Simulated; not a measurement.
# Ir, r2SCAN +U: a self-consistent calculation at fixed positions

Program: an electronic-structure code (development build), plane waves with its own PAW datasets. The system is an isolated atom, molecule or cluster in a periodic box.

## Input

Lengths are in Å, energies in eV and positions fractional. Keys for the starting density, mixing and convergence are left out.

```yaml
crystal:
  lattice:
    - [8.331063, 0.0, 0.0]
    - [0.0, 10.01887, 0.0]
    - [0.0, 0.0, 9.59132]
  atoms:
    - { symbol: Ir, position: [0.520464, 0.066898, 0.360905] }
kpoints:
  mp_grid: { grid: [1, 1, 1], shift: [0.0, 0.0, 0.0] }
magnetization:
  spin_polarized: false
scf:
  occupations: { method: fermi_dirac, width: 0.0115 }
  lower_state_search: "off"
hamiltonian:
  pseudopotentials: { kind: paw }
  xc: r2scan
  hubbard:
    projectors: all-electron-ortho-atomic
    sites: [{ species: Ir, l: d, u_eff: 3.51 }]
basis:
  ecutwfc: 500
```

## Result

- Free energy: -11938.7820 eV per cell, -11938.7820 eV per atom (its zero depends on the PAW datasets)
- Energy extrapolated to zero smearing: -11938.7740 eV per cell
- Valence electrons: 17
- k-points at the start of the run: 1
- Spin: not polarised

Electrons near each atom are the smooth valence density's integral over a sphere (radii in Å: Ir 1.40). The spheres may overlap, only waves up to 11 Å⁻¹ are summed, and the values aren't ionic charges.

| Atom | Electrons |
|---|---|
| Ir 1 | 15.34 |

Eigenvalues of the Hubbard occupation matrices (for one spin):

- Ir 1 5d: 0.00 0.97 1.00 1.00 1.00

Long-wave Fourier components of the smooth valence density, as its integral over the cell times exp(-iG·r), in electrons:

| h k l | d, Å | Re | Im |
|---|---|---|---|
| 0 1 0 | 10.019 | 14.7 | -6.55 |
| 0 0 1 | 9.591 | -10.3 | -12.3 |
| 1 0 0 | 8.331 | -15.6 | 2.02 |
| 0 1 1 | 6.928 | -13.6 | -6.65 |
| 0 1 -1 | 6.928 | -4.14 | 14.6 |
| 1 1 0 | 6.406 | -12.7 | 7.78 |
| 1 -1 0 | 6.406 | -14.3 | -4.28 |
| 1 0 1 | 6.290 | 10.9 | 10.1 |
| 1 0 -1 | 6.290 | 8.00 | -12.5 |
| 1 1 1 | 5.327 | 13.4 | 4.51 |
| 1 1 -1 | 5.327 | 2.08 | -14.0 |
| 1 -1 1 | 5.327 | 5.56 | 13.0 |
| 1 -1 -1 | 5.327 | 11.8 | -7.76 |
| 0 2 0 | 5.009 | 9.11 | -10.2 |

This state isn't known to be the ground state.
